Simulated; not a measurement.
# K12B4P8, r2SCAN: a self-consistent calculation at fixed positions

Program: an electronic-structure code (development build), plane waves with its own PAW datasets. The cell is strained, with displaced atoms. It was generated, and needn't be a real material.

## Input

Lengths are in Å, energies in eV and positions fractional. Keys for the starting density, mixing and convergence are left out.

```yaml
crystal:
  lattice:
    - [1.361112, 4.37796, 8.153115]
    - [4.44115, -4.275931, -0.063738]
    - [7.584226, 4.240257, -8.110874]
  atoms:
    - { symbol: K, position: [0.314832, 0.259451, 0.837562] }
    - { symbol: K, position: [0.813652, 0.244334, 0.338403] }
    - { symbol: K, position: [0.366822, 0.852727, 0.345257] }
    - { symbol: K, position: [0.880634, 0.85908, 0.855317] }
    - { symbol: K, position: [0.191957, 0.753326, 0.666165] }
    - { symbol: K, position: [0.680502, 0.728051, 0.158222] }
    - { symbol: K, position: [0.110988, 0.150082, 0.129675] }
    - { symbol: K, position: [0.615701, 0.157861, 0.643989] }
    - { symbol: B, position: [0.474569, 0.290744, 0.219895] }
    - { symbol: B, position: [0.989016, 0.298946, 0.726991] }
    - { symbol: B, position: [0.022611, 0.708264, 0.261033] }
    - { symbol: B, position: [0.52944, 0.689599, 0.777643] }
    - { symbol: K, position: [0.304819, 0.64277, 0.063108] }
    - { symbol: K, position: [0.78382, 0.664877, 0.531646] }
    - { symbol: K, position: [0.200912, 0.349895, 0.451285] }
    - { symbol: K, position: [0.704719, 0.346309, 0.964047] }
    - { symbol: P, position: [0.487908, 0.138199, 0.113846] }
    - { symbol: P, position: [0.980391, 0.151305, 0.624472] }
    - { symbol: P, position: [0.497098, 0.412833, 0.349806] }
    - { symbol: P, position: [0.992151, 0.409959, 0.851798] }
    - { symbol: P, position: [0.026636, 0.824539, 0.382451] }
    - { symbol: P, position: [0.530369, 0.834428, 0.891309] }
    - { symbol: P, position: [0.993596, 0.579425, 0.14334] }
    - { symbol: P, position: [0.506523, 0.585393, 0.652719] }
kpoints:
  mp_grid: { grid: [2, 3, 2], shift: [0.5, 0.0, 0.0] }
magnetization:
  spin_polarized: false
scf:
  occupations: { method: fermi_dirac }
  lower_state_search: "off"
hamiltonian:
  pseudopotentials: { kind: paw }
  xc: r2scan
basis:
  ecutwfc: 500
```

## Result

- Free energy: -25220.8756 eV per cell, -1050.8698 eV per atom (its zero depends on the PAW datasets)
- Energy extrapolated to zero smearing: -25220.8756 eV per cell
- Valence electrons: 160
- k-points at the start of the run: 6
- Spin: not polarised

Electrons near each atom are the smooth valence density's integral over a sphere (radii in Å: K 1.40, B 1.15, P 1.39). The spheres may overlap, only waves up to 11 Å⁻¹ are summed, and the values aren't ionic charges.

| Atom | Electrons |
|---|---|
| K 1 | 7.87 |
| K 2 | 7.86 |
| K 3 | 7.87 |
| K 4 | 7.87 |
| K 5 | 7.86 |
| K 6 | 7.89 |
| K 7 | 7.87 |
| K 8 | 7.86 |
| B 9 | 3.09 |
| B 10 | 3.34 |
| B 11 | 3.34 |
| B 12 | 3.27 |
| K 13 | 7.87 |
| K 14 | 7.85 |
| K 15 | 7.85 |
| K 16 | 7.88 |
| P 17 | 4.75 |
| P 18 | 4.93 |
| P 19 | 4.72 |
| P 20 | 4.77 |
| P 21 | 4.80 |
| P 22 | 4.76 |
| P 23 | 4.90 |
| P 24 | 4.88 |

Long-wave Fourier components of the smooth valence density, as the integral over the cell of the density times exp(-iG·r), in electrons:

| h k l | d, Å | Re | Im |
|---|---|---|---|
| 0 0 1 | 11.063 | 2.14 | -1.62 |
| 1 0 0 | 8.687 | -0.70 | 0.55 |
| 1 0 -1 | 8.116 | -0.91 | 0.46 |
| 1 0 1 | 6.013 | -8.20 | 1.05 |
| 0 1 0 | 5.929 | -8.68 | -0.09 |
| 0 1 1 | 5.601 | 1.16 | 0.68 |
| 1 -1 -1 | 5.562 | 7.18 | -1.47 |
| 0 0 2 | 5.532 | -7.54 | -1.50 |
| 1 0 -2 | 5.468 | 1.21 | 0.90 |
| 1 -1 0 | 5.335 | 1.57 | 0.88 |
| 0 1 -1 | 4.917 | -2.03 | -2.05 |
| 1 -1 -2 | 4.670 | 2.13 | -1.05 |
| 1 1 0 | 4.552 | 1.74 | -0.99 |
| 2 0 -1 | 4.532 | 1.38 | -0.38 |

This state isn't known to be the ground state.
